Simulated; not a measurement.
# F12Rb4K2Cr2, PBE: a self-consistent calculation at fixed positions

Program: an electronic-structure code (development build), plane waves with its own PAW datasets. The cell is a slab in vacuum. It was generated, and needn't be a real material.

## Input

Lengths are in Å, energies in eV and positions fractional. Keys for the starting density, mixing and convergence are left out.

```yaml
crystal:
  lattice:
    - [6.21168, 0.0, 0.0]
    - [-3.110235, -5.368468, 0.0]
    - [0.0, 0.0, 20.312456]
  atoms:
    - { symbol: F, position: [0.289402, 0.177563, 0.041653] }
    - { symbol: F, position: [0.630215, 0.840515, 0.294297] }
    - { symbol: F, position: [0.41988, 0.02922, 0.142791] }
    - { symbol: F, position: [0.747634, 0.717078, 0.39562] }
    - { symbol: F, position: [0.98773, 0.576616, 0.149375] }
    - { symbol: F, position: [0.342281, 0.289686, 0.393027] }
    - { symbol: F, position: [0.824929, 0.737455, 0.038126] }
    - { symbol: F, position: [0.175352, 0.415563, 0.286722] }
    - { symbol: F, position: [0.970046, 0.013994, 0.147406] }
    - { symbol: F, position: [0.327468, 0.717548, 0.400227] }
    - { symbol: F, position: [0.272606, 0.728917, 0.035839] }
    - { symbol: F, position: [0.598846, 0.409601, 0.287409] }
    - { symbol: Rb, position: [0.471734, 0.557656, 0.156686] }
    - { symbol: Rb, position: [0.796227, 0.202701, 0.407584] }
    - { symbol: Rb, position: [0.822441, 0.236188, 0.038967] }
    - { symbol: Rb, position: [0.123534, 0.887371, 0.282109] }
    - { symbol: K, position: [0.815447, 0.242879, 0.209313] }
    - { symbol: K, position: [0.144411, 0.903611, 0.464491] }
    - { symbol: Cr, position: [0.12244, 0.886392, 0.093635] }
    - { symbol: Cr, position: [0.458003, 0.553088, 0.34464] }
kpoints:
  mp_grid: { grid: [4, 4, 1], shift: [0.5, 0.5, 0.0] }
magnetization:
  spin_polarized: false
scf:
  occupations: { method: fermi_dirac }
  lower_state_search: "off"
hamiltonian:
  pseudopotentials: { kind: paw }
  xc: pbe
basis:
  ecutwfc: 420
```

## Result

- Free energy: -32616.9146 eV per cell, -1630.8457 eV per atom (its zero depends on the PAW datasets)
- Energy extrapolated to zero smearing: -32616.4912 eV per cell
- Valence electrons: 166
- k-points at the start of the run: 8
- Spin: not polarised

Electrons near each atom are the smooth valence density's integral over a sphere (radii in Å: F 0.96, Rb 1.40, K 1.40, Cr 1.40). The spheres may overlap, only waves up to 11 Å⁻¹ are summed, and the values aren't ionic charges.

| Atom | Electrons |
|---|---|
| F 1 | 6.67 |
| F 2 | 6.73 |
| F 3 | 6.72 |
| F 4 | 6.73 |
| F 5 | 6.73 |
| F 6 | 6.79 |
| F 7 | 6.66 |
| F 8 | 6.72 |
| F 9 | 6.73 |
| F 10 | 6.72 |
| F 11 | 6.65 |
| F 12 | 6.71 |
| Rb 13 | 7.45 |
| Rb 14 | 7.44 |
| Rb 15 | 7.44 |
| Rb 16 | 7.45 |
| K 17 | 8.01 |
| K 18 | 7.87 |
| Cr 19 | 14.16 |
| Cr 20 | 14.98 |

Long-wave Fourier components of the smooth valence density, as its integral over the cell times exp(-iG·r), in electrons:

| h k l | d, Å | Re | Im |
|---|---|---|---|
| 0 0 1 | 20.312 | 13.1 | -107 |
| 0 0 2 | 10.156 | 0.23 | -0.79 |
| 0 0 3 | 6.771 | 20.1 | -46.6 |
| 1 -1 0 | 5.379 | 12.0 | -9.21 |
| 1 0 0 | 5.375 | 1.22 | -14.3 |
| 0 1 0 | 5.369 | 1.81 | 16.1 |
| 1 -1 1 | 5.199 | -9.51 | -24.6 |
| 1 -1 -1 | 5.199 | -10.5 | -3.84 |
| 1 0 1 | 5.196 | 12.8 | 2.66 |
| 1 0 -1 | 5.196 | 23.9 | -6.96 |
| 0 1 1 | 5.190 | 21.1 | 6.21 |
| 0 1 -1 | 5.190 | 6.03 | -5.55 |
| 0 0 4 | 5.078 | -21.2 | -18.0 |
| 1 -1 2 | 4.753 | -25.4 | -0.17 |

This state isn't known to be the ground state.
